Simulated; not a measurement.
# ZnI2, a composed functional: a self-consistent calculation at fixed positions

Program: an electronic-structure code (development build), plane waves with its own PAW datasets. The cell matches entry 9009137 of the Crystallography Open Database, at 1.022 times its volume per atom.

## Input

Lengths are in Å, energies in eV and positions fractional. Keys for the starting density, mixing and convergence are left out.

```yaml
crystal:
  lattice:
    - [4.281195, 0.0, 0.0]
    - [-2.140597, 3.707626, 0.0]
    - [-2.140597, 1.235875, 7.219273]
  atoms:
    - { symbol: Zn, position: [0.0, 0.0, 0.0] }
    - { symbol: I, position: [0.25, 0.75, 0.75] }
    - { symbol: I, position: [0.75, 0.25, 0.25] }
kpoints:
  mp_grid: { grid: [5, 5, 3], shift: [0.0, 0.0, 0.0] }
magnetization:
  spin_polarized: false
scf:
  occupations: { method: fermi_dirac }
  lower_state_search: "off"
hamiltonian:
  pseudopotentials: { kind: paw }
  xc: { exchange: rpbe, correlation: vwn5 }
basis:
  ecutwfc: 420
```

## Result

- Free energy: -18526.6107 eV per cell, -6175.5369 eV per atom (its zero depends on the PAW datasets)
- Energy extrapolated to zero smearing: -18526.6107 eV per cell
- Valence electrons: 46
- k-points at the start of the run: 24
- Spin: not polarised

Electrons near each atom are the smooth valence density's integral over a sphere (radii in Å: Zn 1.40, I 1.40). The spheres may overlap, only waves up to 11 Å⁻¹ are summed, and the values aren't ionic charges.

| Atom | Electrons |
|---|---|
| Zn 1 | 10.72 |
| I 2 | 15.09 |
| I 3 | 15.09 |

Long-wave Fourier components of the smooth valence density, as the integral over the cell of the density times exp(-iG·r), in electrons:

| h k l | d, Å | Re | Im |
|---|---|---|---|
| 0 0 1 | 7.219 | 11.0 | 0.00 |
| 1 0 0 | 3.655 | 9.16 | 0.00 |
| 1 -1 -1 | 3.655 | 9.16 | 0.00 |
| 0 1 0 | 3.655 | 9.16 | 0.00 |
| 0 0 2 | 3.610 | -14.2 | 0.00 |
| 1 0 -1 | 3.508 | -13.9 | 0.00 |
| 1 -1 0 | 3.508 | -13.9 | 0.00 |
| 0 1 1 | 3.508 | -13.9 | 0.00 |
| 1 0 1 | 3.059 | 29.1 | 0.00 |
| 0 1 -1 | 3.059 | 29.1 | 0.00 |
| 1 -1 -2 | 3.059 | 29.1 | 0.00 |
| 0 1 2 | 2.817 | 8.01 | 0.00 |
| 1 0 -2 | 2.817 | 8.01 | 0.00 |
| 1 -1 1 | 2.817 | 8.01 | 0.00 |

This state isn't known to be the ground state.
